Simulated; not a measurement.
# Li2Br4Rb2Ge, PBE: a self-consistent calculation at fixed positions

Program: an electronic-structure code (development build), plane waves with its own PAW datasets. The cell is a crystal's, with a point defect. It was generated, and needn't be a real material.

## Input

Lengths are in Å, energies in eV and positions fractional. Keys for the starting density, mixing and convergence are left out.

```yaml
crystal:
  lattice:
    - [0.009156, 4.366549, 0.047236]
    - [8.14697, -2.167413, -0.119089]
    - [0.096658, -0.082848, -7.835391]
  atoms:
    - { symbol: Li, position: [0.105048, 0.199409, 0.254224] }
    - { symbol: Li, position: [0.918926, 0.783985, 0.747496] }
    - { symbol: Br, position: [0.979436, 0.982436, 0.989071] }
    - { symbol: Br, position: [0.972923, 0.984254, 0.530589] }
    - { symbol: Br, position: [0.322927, 0.609575, 0.754523] }
    - { symbol: Br, position: [0.72759, 0.399235, 0.245024] }
    - { symbol: Rb, position: [0.574433, 0.244171, 0.745259] }
    - { symbol: Rb, position: [0.342773, 0.73311, 0.263244] }
    - { symbol: Ge, position: [0.548897, 0.131073, 0.130174] }
kpoints:
  mp_grid: { grid: [4, 3, 3], shift: [0.5, 0.5, 0.0] }
magnetization:
  spin_polarized: false
scf:
  occupations: { method: gaussian, width: 0.0777 }
  lower_state_search: "off"
hamiltonian:
  pseudopotentials: { kind: paw }
  xc: pbe
total_charge: -2
basis:
  ecutwfc: 420
```

## Result

- Free energy: -22368.4730 eV per cell, -2485.3859 eV per atom (its zero depends on the PAW datasets)
- Energy extrapolated to zero smearing: -22368.4657 eV per cell
- Valence electrons: 68
- k-points at the start of the run: 18
- Spin: not polarised

Electrons near each atom are the smooth valence density's integral over a sphere (radii in Å: Li 1.40, Br 1.40, Rb 1.40, Ge 1.40). The spheres may overlap, only waves up to 11 Å⁻¹ are summed, and the values aren't ionic charges.

| Atom | Electrons |
|---|---|
| Li 1 | 2.91 |
| Li 2 | 2.90 |
| Br 3 | 6.21 |
| Br 4 | 6.18 |
| Br 5 | 6.14 |
| Br 6 | 6.22 |
| Rb 7 | 7.53 |
| Rb 8 | 7.50 |
| Ge 9 | 13.17 |

Long-wave Fourier components of the smooth valence density, as its integral over the cell times exp(-iG·r), in electrons:

| h k l | d, Å | Re | Im |
|---|---|---|---|
| 0 1 0 | 8.150 | 12.6 | -8.16 |
| 0 0 1 | 7.832 | 8.58 | -8.05 |
| 0 1 1 | 5.716 | 1.01 | -10.6 |
| 0 1 -1 | 5.580 | 10.3 | -2.68 |
| 1 0 0 | 4.222 | -9.46 | 2.72 |
| 1 -1 0 | 4.213 | -8.16 | -6.70 |
| 0 2 0 | 4.075 | -4.76 | -11.7 |
| 0 0 2 | 3.916 | -16.0 | -11.4 |
| 1 -1 -1 | 3.752 | -5.29 | -14.2 |
| 1 0 -1 | 3.739 | -7.54 | -3.36 |
| 1 0 1 | 3.694 | -6.00 | 8.20 |
| 1 -1 1 | 3.669 | -6.85 | 6.02 |
| 0 2 1 | 3.651 | -3.58 | -6.44 |
| 0 2 -1 | 3.580 | 3.32 | -7.72 |

This state isn't known to be the ground state.
